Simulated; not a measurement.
# Cu2Si2Zr2, PBE: a self-consistent calculation at fixed positions

Program: an electronic-structure code (development build), plane waves with its own PAW datasets. The cell is a known structure type with other elements put in, then strained and with its atoms displaced. It was generated, and needn't be a real material.

## Input

Lengths are in Å, energies in eV and positions fractional. Keys for the starting density, mixing and convergence are left out.

```yaml
crystal:
  lattice:
    - [3.91148, 0.000558, -0.008256]
    - [-1.955257, 3.39252, -0.050744]
    - [-0.014678, -0.112646, 6.965039]
  atoms:
    - { symbol: Cu, position: [0.338801, 0.673486, 0.239505] }
    - { symbol: Cu, position: [0.681945, 0.366384, 0.74899] }
    - { symbol: Si, position: [0.341701, 0.661311, 0.746701] }
    - { symbol: Si, position: [0.654359, 0.321291, 0.254195] }
    - { symbol: Zr, position: [0.982498, 0.974459, 0.006815] }
    - { symbol: Zr, position: [0.99981, 0.026043, 0.498285] }
kpoints:
  mp_grid: { grid: [5, 5, 3], shift: [0.0, 0.5, 0.5] }
magnetization:
  spin_polarized: false
scf:
  occupations: { method: fermi_dirac }
  lower_state_search: "off"
hamiltonian:
  pseudopotentials: { kind: paw }
  xc: pbe
basis:
  ecutwfc: 420
```

## Result

- Free energy: -22893.1116 eV per cell, -3815.5186 eV per atom (its zero depends on the PAW datasets)
- Energy extrapolated to zero smearing: -22893.0602 eV per cell
- Valence electrons: 70
- k-points at the start of the run: 38
- Spin: not polarised

Electrons near each atom are the smooth valence density's integral over a sphere (radii in Å: Cu 1.40, Si 1.40, Zr 1.40). The spheres may overlap, only waves up to 11 Å⁻¹ are summed, and the values aren't ionic charges.

| Atom | Electrons |
|---|---|
| Cu 1 | 19.18 |
| Cu 2 | 19.16 |
| Si 3 | 3.84 |
| Si 4 | 3.84 |
| Zr 5 | 10.06 |
| Zr 6 | 10.03 |

Long-wave Fourier components of the smooth valence density, as its integral over the cell times exp(-iG·r), in electrons:

| h k l | d, Å | Re | Im |
|---|---|---|---|
| 0 0 1 | 6.962 | 0.91 | -0.51 |
| 0 0 2 | 3.481 | -20.1 | -2.67 |
| 0 1 0 | 3.392 | -5.48 | 2.09 |
| 1 0 0 | 3.389 | -2.72 | 1.69 |
| 1 -1 0 | 3.388 | -1.91 | 0.00 |
| 0 1 -1 | 3.088 | -22.3 | 6.45 |
| 1 0 -1 | 3.071 | 23.3 | -1.62 |
| 1 -1 1 | 3.062 | 23.7 | 0.95 |
| 1 -1 -1 | 3.032 | -24.3 | -1.71 |
| 1 0 1 | 3.023 | -24.2 | 1.12 |
| 0 1 1 | 3.011 | 21.5 | -0.61 |
| 0 1 -2 | 2.470 | 22.6 | -2.40 |
| 1 0 -2 | 2.453 | 23.0 | -1.09 |
| 1 -1 2 | 2.443 | 22.3 | 1.93 |

This state isn't known to be the ground state.
